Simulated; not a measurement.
# Cl, PBE: a self-consistent calculation at fixed positions

Program: an electronic-structure code (development build), plane waves with its own PAW datasets. The system is an isolated atom, molecule or cluster in a periodic box.

## Input

Lengths are in Å, energies in eV and positions fractional. Keys for the starting density, mixing and convergence are left out.

```yaml
crystal:
  lattice:
    - [6.531773, 0.0, 0.0]
    - [0.0, 7.505145, 0.0]
    - [0.0, 0.0, 6.979266]
  atoms:
    - { symbol: Cl, position: [0.307955, 0.573966, 0.760652] }
kpoints:
  mp_grid: { grid: [1, 1, 1], shift: [0.0, 0.0, 0.0] }
magnetization:
  spin_polarized: false
scf:
  occupations: { method: fermi_dirac }
  lower_state_search: "off"
hamiltonian:
  pseudopotentials: { kind: paw }
  xc: pbe
basis:
  ecutwfc: 420
```

## Result

- Free energy: -1077.9467 eV per cell, -1077.9467 eV per atom (its zero depends on the PAW datasets)
- Energy extrapolated to zero smearing: -1077.8116 eV per cell
- Valence electrons: 7
- k-points at the start of the run: 1
- Spin: not polarised

Electrons near each atom are the smooth valence density's integral over a sphere (radii in Å: Cl 1.28). The spheres may overlap, only waves up to 11 Å⁻¹ are summed, and the values aren't ionic charges.

| Atom | Electrons |
|---|---|
| Cl 1 | 5.82 |

Long-wave Fourier components of the smooth valence density, as its integral over the cell times exp(-iG·r), in electrons:

| h k l | d, Å | Re | Im |
|---|---|---|---|
| 0 1 0 | 7.505 | -5.55 | 2.78 |
| 0 0 1 | 6.979 | 0.41 | 6.08 |
| 1 0 0 | 6.532 | -2.13 | -5.59 |
| 0 1 1 | 5.111 | -2.75 | -4.67 |
| 0 1 -1 | 5.111 | 2.10 | 4.99 |
| 1 1 0 | 4.927 | 3.92 | 3.59 |
| 1 -1 0 | 4.927 | -0.53 | 5.29 |
| 1 0 1 | 4.769 | 4.74 | -2.18 |
| 1 0 -1 | 4.769 | -4.99 | 1.53 |
| 1 1 1 | 4.025 | -2.91 | 3.63 |
| 1 1 -1 | 4.025 | 3.36 | -3.21 |
| 1 -1 1 | 4.025 | -4.65 | -0.16 |
| 1 -1 -1 | 4.025 | 4.58 | 0.78 |
| 0 2 0 | 3.753 | 2.62 | -3.50 |

This state isn't known to be the ground state.
